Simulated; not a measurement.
# Hf6La6, r2SCAN: a self-consistent calculation at fixed positions

Program: an electronic-structure code (development build), plane waves with its own PAW datasets. The cell is a known structure type with other elements put in, at an estimated volume. It was generated, and needn't be a real material.

## Input

Lengths are in Å, energies in eV and positions fractional. Keys for the starting density, mixing and convergence are left out.

```yaml
crystal:
  lattice:
    - [3.970174, 0.0, 0.0]
    - [1.985087, -5.541572, 0.0]
    - [0.0, 0.0, -14.741508]
  atoms:
    - { symbol: Hf, position: [0.07187, 0.85626, 0.8904] }
    - { symbol: Hf, position: [0.92813, 0.14374, 0.3904] }
    - { symbol: Hf, position: [0.92813, 0.14374, 0.1096] }
    - { symbol: Hf, position: [0.07187, 0.85626, 0.6096] }
    - { symbol: Hf, position: [0.3912, 0.2176, 0.75] }
    - { symbol: Hf, position: [0.6088, 0.7824, 0.25] }
    - { symbol: La, position: [0.67745, 0.6451, 0.75] }
    - { symbol: La, position: [0.32255, 0.3549, 0.25] }
    - { symbol: La, position: [0.64055, 0.7189, 0.45059] }
    - { symbol: La, position: [0.35945, 0.2811, 0.95059] }
    - { symbol: La, position: [0.35945, 0.2811, 0.54941] }
    - { symbol: La, position: [0.64055, 0.7189, 0.04941] }
kpoints:
  mp_grid: { grid: [5, 3, 2], shift: [0.0, 0.0, 0.0] }
magnetization:
  spin_polarized: false
scf:
  occupations: { method: fermi_dirac }
  lower_state_search: "off"
hamiltonian:
  pseudopotentials: { kind: paw }
  xc: r2scan
basis:
  ecutwfc: 500
```

## Result

- Free energy: -131979.0442 eV per cell, -10998.2537 eV per atom (its zero depends on the PAW datasets)
- Energy extrapolated to zero smearing: -131978.8086 eV per cell
- Valence electrons: 222
- k-points at the start of the run: 16
- Spin: not polarised

Electrons near each atom are the smooth valence density's integral over a sphere (radii in Å: Hf 1.40, La 1.40). The spheres may overlap, only waves up to 11 Å⁻¹ are summed, and the values aren't ionic charges.

| Atom | Electrons |
|---|---|
| Hf 1 | 23.96 |
| Hf 2 | 23.96 |
| Hf 3 | 23.96 |
| Hf 4 | 23.96 |
| Hf 5 | 23.94 |
| Hf 6 | 23.94 |
| La 7 | 8.49 |
| La 8 | 8.49 |
| La 9 | 8.47 |
| La 10 | 8.47 |
| La 11 | 8.47 |
| La 12 | 8.47 |

Long-wave Fourier components of the smooth valence density, as its integral over the cell times exp(-iG·r), in electrons:

| h k l | d, Å | Re | Im |
|---|---|---|---|
| 0 0 2 | 7.371 | -18.1 | 0.00 |
| 0 1 0 | 5.542 | 49.6 | 0.00 |
| 0 1 1 | 5.187 | -3.78 | 0.00 |
| 0 1 -1 | 5.187 | 3.78 | 0.00 |
| 0 1 2 | 4.429 | 5.50 | 0.00 |
| 0 1 -2 | 4.429 | 5.50 | 0.00 |
| 1 0 0 | 3.738 | 21.3 | 0.00 |
| 1 1 0 | 3.738 | 21.3 | 0.00 |
| 0 0 4 | 3.685 | -15.5 | 0.00 |
| 0 1 3 | 3.677 | -66.5 | 0.00 |
| 0 1 -3 | 3.677 | 66.5 | 0.00 |
| 1 0 1 | 3.623 | 41.5 | 0.00 |
| 1 0 -1 | 3.623 | -41.5 | 0.00 |
| 1 1 1 | 3.623 | -41.5 | 0.00 |

This state isn't known to be the ground state.
